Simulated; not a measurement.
# W2Eu2Cl8, a composed functional: a self-consistent calculation at fixed positions

Program: an electronic-structure code (development build), plane waves with its own PAW datasets. The cell is a slab in vacuum. It was generated, and needn't be a real material.

## Input

Lengths are in Å, energies in eV and positions fractional. Keys for the starting density, mixing and convergence are left out.

```yaml
crystal:
  lattice:
    - [9.125585, 0.0, 0.0]
    - [2.479799, -6.13624, 0.0]
    - [0.0, 0.0, 22.63300856]
  atoms:
    - { symbol: W, position: [0.961874, 0.028413, 0.51869501] }
    - { symbol: W, position: [0.547653, 0.72827, 0.58620397] }
    - { symbol: Eu, position: [0.768733, 0.633556, 0.37646686] }
    - { symbol: Eu, position: [0.364457, 0.31158, 0.44829417] }
    - { symbol: Cl, position: [0.733336, 0.260378, 0.47551148] }
    - { symbol: Cl, position: [0.096424, 0.165186, 0.37555767] }
    - { symbol: Cl, position: [0.899693, 0.891378, 0.6052702] }
    - { symbol: Cl, position: [0.358227, 0.585085, 0.5640152] }
    - { symbol: Cl, position: [0.76716, 0.456714, 0.62444233] }
    - { symbol: Cl, position: [0.034196, 0.742006, 0.45303974] }
    - { symbol: Cl, position: [0.598765, 0.82223, 0.49624396] }
    - { symbol: Cl, position: [0.135057, 0.153818, 0.53415917] }
kpoints:
  mp_grid: { grid: [2, 3, 1], shift: [0.5, 0.0, 0.0] }
magnetization:
  spin_polarized: false
scf:
  occupations: { method: fermi_dirac }
  lower_state_search: "off"
hamiltonian:
  pseudopotentials: { kind: paw }
  xc:
    exchange: { pbe: { weight: 1.0, kappa: 0.767, mu: 0.2138 } }
    correlation: pbesol
efield:
  axis: 3
  dipole_correction: true
  amplitude: -0.261
basis:
  ecutwfc: 420
```

## Result

- Free energy: -46959.4204 eV per cell, -3913.2850 eV per atom (its zero depends on the PAW datasets)
- Energy extrapolated to zero smearing: -46958.2365 eV per cell
- Valence electrons: 118
- k-points at the start of the run: 3
- Spin: not polarised

Electrons near each atom are the smooth valence density's integral over a sphere (radii in Å: W 1.40, Eu 1.40, Cl 1.28). The spheres may overlap, only waves up to 11 Å⁻¹ are summed, and the values aren't ionic charges.

| Atom | Electrons |
|---|---|
| W 1 | 12.76 |
| W 2 | 12.40 |
| Eu 3 | 14.66 |
| Eu 4 | 14.64 |
| Cl 5 | 6.27 |
| Cl 6 | 6.13 |
| Cl 7 | 6.21 |
| Cl 8 | 6.25 |
| Cl 9 | 6.22 |
| Cl 10 | 6.28 |
| Cl 11 | 6.33 |
| Cl 12 | 6.46 |

Long-wave Fourier components of the smooth valence density, as its integral over the cell times exp(-iG·r), in electrons:

| h k l | d, Å | Re | Im |
|---|---|---|---|
| 0 0 1 | 22.633 | -102 | -2.93 |
| 0 0 2 | 11.316 | 63.1 | 2.84 |
| 1 0 0 | 8.461 | 3.81 | 15.8 |
| 1 0 1 | 7.925 | -3.78 | -15.5 |
| 1 0 -1 | 7.925 | -1.25 | -5.16 |
| 0 0 3 | 7.544 | -20.7 | 0.47 |
| 1 0 2 | 6.776 | 2.50 | 4.91 |
| 1 0 -2 | 6.776 | -2.59 | -9.16 |
| 1 1 0 | 6.191 | -0.20 | -12.9 |
| 0 1 0 | 6.136 | -2.65 | 7.15 |
| 1 1 1 | 5.971 | -0.11 | 20.6 |
| 1 1 -1 | 5.971 | -5.00 | -5.49 |
| 0 1 1 | 5.922 | -7.05 | -0.02 |
| 0 1 -1 | 5.922 | 6.08 | -8.19 |

This state isn't known to be the ground state.
